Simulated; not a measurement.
# TiAs, r2SCAN: a self-consistent calculation at fixed positions

Program: an electronic-structure code (development build), plane waves with its own PAW datasets. The cell is a known structure type with other elements put in, at an estimated volume. It was generated, and needn't be a real material.

## Input

Lengths are in Å, energies in eV and positions fractional. Keys for the starting density, mixing and convergence are left out.

```yaml
crystal:
  lattice:
    - [0.0, 2.705675, 2.705675]
    - [2.705675, 0.0, 2.705675]
    - [2.705675, 2.705675, 0.0]
  atoms:
    - { symbol: Ti, position: [0.0, 0.0, 0.0] }
    - { symbol: As, position: [0.5, 0.5, 0.5] }
kpoints:
  mp_grid: { grid: [6, 6, 6], shift: [0.0, 0.0, 0.0] }
magnetization:
  spin_polarized: false
scf:
  occupations: { method: cold, width: 0.0215 }
  lower_state_search: "off"
hamiltonian:
  pseudopotentials: { kind: paw }
  xc: r2scan
basis:
  ecutwfc: 500
```

## Result

- Free energy: -7370.6594 eV per cell, -3685.3297 eV per atom (its zero depends on the PAW datasets)
- Energy extrapolated to zero smearing: -7370.6591 eV per cell
- Valence electrons: 27
- k-points at the start of the run: 16
- Spin: not polarised

Electrons near each atom are the smooth valence density's integral over a sphere (radii in Å: Ti 1.40, As 1.40). The spheres may overlap, only waves up to 11 Å⁻¹ are summed, and the values aren't ionic charges.

| Atom | Electrons |
|---|---|
| Ti 1 | 10.67 |
| As 2 | 14.26 |

Long-wave Fourier components of the smooth valence density, as the integral over the cell of the density times exp(-iG·r), in electrons:

| h k l | d, Å | Re | Im |
|---|---|---|---|
| 0 0 1 | 3.124 | -2.93 | 0.00 |
| 0 1 0 | 3.124 | -2.93 | 0.00 |
| 1 0 0 | 3.124 | -2.93 | 0.00 |
| 1 1 1 | 3.124 | -2.93 | 0.00 |
| 0 1 1 | 2.706 | 16.0 | 0.00 |
| 1 0 1 | 2.706 | 16.0 | 0.00 |
| 1 1 0 | 2.706 | 16.0 | 0.00 |
| 0 1 -1 | 1.913 | 11.3 | 0.00 |
| 1 0 -1 | 1.913 | 11.3 | 0.00 |
| 1 1 2 | 1.913 | 11.3 | 0.00 |
| 1 -1 0 | 1.913 | 11.3 | 0.00 |
| 1 2 1 | 1.913 | 11.3 | 0.00 |
| 2 1 1 | 1.913 | 11.3 | 0.00 |
| 0 1 2 | 1.632 | -2.05 | 0.00 |

This state isn't known to be the ground state.
